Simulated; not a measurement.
# Y2Se6Ag2F2, PBE with spin-orbit coupling: a self-consistent calculation at fixed positions

Program: an electronic-structure code (development build), plane waves with its own PAW datasets. The cell is a known structure type with other elements put in, at an estimated volume. It was generated, and needn't be a real material.

## Input

Lengths are in Å, energies in eV and positions fractional. Keys for the starting density, mixing and convergence are left out.

```yaml
crystal:
  lattice:
    - [3.974734, 0.0, 0.0]
    - [1.987367, -6.577673, 0.0]
    - [0.0, 0.0, -9.972934]
  atoms:
    - { symbol: "Y", position: [0.0, 0.0, 0.0] }
    - { symbol: "Y", position: [0.0, 0.0, 0.5] }
    - { symbol: Se, position: [0.63717, 0.72566, 0.95087] }
    - { symbol: Se, position: [0.36283, 0.27434, 0.45087] }
    - { symbol: Se, position: [0.36283, 0.27434, 0.04913] }
    - { symbol: Se, position: [0.63717, 0.72566, 0.54913] }
    - { symbol: Ag, position: [0.53155, 0.9369, 0.75] }
    - { symbol: Ag, position: [0.46845, 0.0631, 0.25] }
    - { symbol: Se, position: [0.0787, 0.8426, 0.25] }
    - { symbol: Se, position: [0.9213, 0.1574, 0.75] }
    - { symbol: F, position: [0.24967, 0.50066, 0.75] }
    - { symbol: F, position: [0.75033, 0.49934, 0.25] }
kpoints:
  mp_grid: { grid: [5, 3, 2], shift: [0.5, 0.0, 0.5] }
magnetization:
  noncollinear: true
  spin_orbit: true
scf:
  occupations: { method: fermi_dirac }
hamiltonian:
  pseudopotentials: { kind: paw_fr }
  xc: pbe
basis:
  ecutwfc: 420
```

## Result

- Free energy: -57317.9079 eV per cell, -4776.4923 eV per atom (its zero depends on the PAW datasets)
- Energy extrapolated to zero smearing: -57317.7072 eV per cell
- Valence electrons: 170
- k-points at the start of the run: 8
- Spin: spinor wavefunctions, with every site's spin moment under 0.01 μB

Electrons near each atom are the smooth valence density's integral over a sphere (radii in Å: Y 1.40, Se 1.40, Ag 1.40, F 0.96). The spheres may overlap, only waves up to 11 Å⁻¹ are summed, and the values aren't ionic charges.

| Atom | Electrons |
|---|---|
| Y 1 | 9.14 |
| Y 2 | 9.14 |
| Se 3 | 14.96 |
| Se 4 | 14.96 |
| Se 5 | 14.96 |
| Se 6 | 14.96 |
| Ag 7 | 18.38 |
| Ag 8 | 18.38 |
| Se 9 | 15.10 |
| Se 10 | 15.10 |
| F 11 | 6.52 |
| F 12 | 6.52 |

Long-wave Fourier components of the smooth valence density, as its integral over the cell times exp(-iG·r), in electrons:

| h k l | d, Å | Re | Im |
|---|---|---|---|
| 0 1 0 | 6.578 | 43.3 | 0.00 |
| 0 1 1 | 5.491 | -6.27 | 0.00 |
| 0 1 -1 | 5.491 | 6.27 | 0.00 |
| 0 0 2 | 4.987 | -12.0 | 0.00 |
| 0 1 2 | 3.974 | -21.0 | 0.00 |
| 0 1 -2 | 3.974 | -21.0 | 0.00 |
| 1 0 0 | 3.805 | -25.5 | 0.00 |
| 1 1 0 | 3.805 | -25.5 | 0.00 |
| 1 0 1 | 3.555 | -15.9 | 0.00 |
| 1 0 -1 | 3.555 | 15.9 | 0.00 |
| 1 1 1 | 3.555 | 15.9 | 0.00 |
| 1 1 -1 | 3.555 | -15.9 | 0.00 |
| 0 2 0 | 3.289 | -10.7 | 0.00 |
| 0 2 1 | 3.123 | 6.25 | 0.00 |

This state isn't known to be the ground state.
